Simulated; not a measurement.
# BCl, r2SCAN: a self-consistent calculation at fixed positions

Program: an electronic-structure code (development build), plane waves with its own PAW datasets. The system is an isolated atom, molecule or cluster in a periodic box.

## Input

Lengths are in Å, energies in eV and positions fractional. Keys for the starting density, mixing and convergence are left out.

```yaml
crystal:
  lattice:
    - [12.632303, 0.0, 0.0]
    - [0.0, 12.632303, 0.0]
    - [0.0, 0.0, 12.632303]
  atoms:
    - { symbol: B, position: [0.5, 0.5, 0.392992469], spin: 2.0 }
    - { symbol: Cl, position: [0.5, 0.5, 0.607007531] }
kpoints:
  mp_grid: { grid: [1, 1, 1], shift: [0.0, 0.0, 0.0] }
magnetization:
  spin_polarized: true
scf:
  occupations: { method: cold, width: 0.035 }
hamiltonian:
  pseudopotentials: { kind: paw }
  xc: r2scan
basis:
  ecutwfc: 500
```

## Result

- Free energy: -1235.1741 eV per cell, -617.5870 eV per atom (its zero depends on the PAW datasets)
- Energy extrapolated to zero smearing: -1235.1741 eV per cell
- Valence electrons: 10
- k-points at the start of the run: 1
- Spin: collinear, with every site's spin moment under 0.01 μB

Electrons near each atom are the smooth valence density's integral over a sphere (radii in Å: B 1.15, Cl 1.28). The spheres may overlap, only waves up to 11 Å⁻¹ are summed, and the values aren't ionic charges.

| Atom | Electrons |
|---|---|
| B 1 | 1.71 |
| Cl 2 | 6.02 |

Long-wave Fourier components of the smooth valence density, as its integral over the cell times exp(-iG·r), in electrons:

| h k l | d, Å | Re | Im |
|---|---|---|---|
| 0 0 1 | 12.632 | -7.47 | 2.83 |
| 0 1 0 | 12.632 | -9.54 | 0.00 |
| 1 0 0 | 12.632 | -9.54 | 0.00 |
| 0 1 1 | 8.932 | 7.13 | -2.71 |
| 0 1 -1 | 8.932 | 7.13 | 2.71 |
| 1 0 1 | 8.932 | 7.13 | -2.71 |
| 1 0 -1 | 8.932 | 7.13 | 2.71 |
| 1 1 0 | 8.932 | 9.10 | 0.00 |
| 1 -1 0 | 8.932 | 9.10 | 0.00 |
| 1 1 1 | 7.293 | -6.81 | 2.59 |
| 1 1 -1 | 7.293 | -6.81 | -2.59 |
| 1 -1 1 | 7.293 | -6.81 | 2.59 |
| 1 -1 -1 | 7.293 | -6.81 | -2.59 |
| 0 0 2 | 6.316 | 1.89 | -4.06 |

This state isn't known to be the ground state.
